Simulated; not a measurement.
# MnO2Li, HSE06: a self-consistent calculation at fixed positions

Program: an electronic-structure code (development build), plane waves with its own PAW datasets. The cell is a known structure type with other elements put in, at an estimated volume. It was generated, and needn't be a real material.

## Input

Lengths are in Å, energies in eV and positions fractional. Keys for the starting density, mixing and convergence are left out.

```yaml
crystal:
  lattice:
    - [2.87284551, 0.0, 0.0]
    - [-1.43642275, 2.48796254, 0.0]
    - [-1.43642275, 0.82932051, 4.98616301]
  atoms:
    - { symbol: Mn, position: [0.5, 0.5, 0.5], spin: 4.5 }
    - { symbol: O, position: [0.2418, 0.7582, 0.7254] }
    - { symbol: O, position: [0.7582, 0.2418, 0.2746] }
    - { symbol: Li, position: [0.0, 0.0, 0.0] }
kpoints:
  mp_grid: { grid: [7, 7, 4], shift: [0, 0, 0] }
magnetization:
  spin_polarized: true
scf:
  occupations: { method: methfessel_paxton, width: 0.0151 }
hamiltonian:
  pseudopotentials: { kind: paw }
  xc: hse06
basis:
  ecutwfc: 420
```

## Result

- Free energy: -5239.7210 eV per cell, -1309.9303 eV per atom (its zero depends on the PAW datasets)
- Energy extrapolated to zero smearing: -5239.7210 eV per cell
- Valence electrons: 30
- k-points at the start of the run: 60
- Spin: collinear
- Total spin moment of the cell: about 4.0 μB

Electrons near each atom are the smooth valence density's integral over a sphere (radii in Å: Mn 1.40, O 0.95, Li 1.40). The spheres may overlap, only waves up to 11 Å⁻¹ are summed, and the values aren't ionic charges. The spin moments are the program's own, from other spheres that don't overlap.

| Atom | Electrons | Spin moment, μB |
|---|---|---|
| Mn 1 | 15.09 | 3.39 |
| O 2 | 5.78 | 0.09 |
| O 3 | 5.78 | 0.09 |
| Li 4 | 3.20 | 0.00 |

Long-wave Fourier components of the smooth valence density, as its integral over the cell times exp(-iG·r), in electrons:

| h k l | d, Å | Re | Im |
|---|---|---|---|
| 0 0 1 | 4.986 | -12.0 | 0.00 |
| 0 0 2 | 2.493 | 3.27 | 0.00 |
| 0 1 0 | 2.454 | -6.89 | 0.00 |
| 1 0 0 | 2.454 | -6.89 | 0.00 |
| 1 -1 -1 | 2.454 | -6.84 | 0.00 |
| 1 0 -1 | 2.361 | 2.92 | 0.00 |
| 0 1 1 | 2.361 | 2.92 | 0.00 |
| 1 -1 0 | 2.361 | 2.92 | 0.00 |
| 0 1 -1 | 2.071 | 15.6 | 0.00 |
| 1 0 1 | 2.071 | 15.6 | 0.00 |
| 1 -1 -2 | 2.071 | 15.4 | 0.00 |
| 1 0 -2 | 1.913 | -4.23 | 0.00 |
| 0 1 2 | 1.913 | -4.23 | 0.00 |
| 1 -1 1 | 1.913 | -4.29 | 0.00 |

This state isn't known to be the ground state.
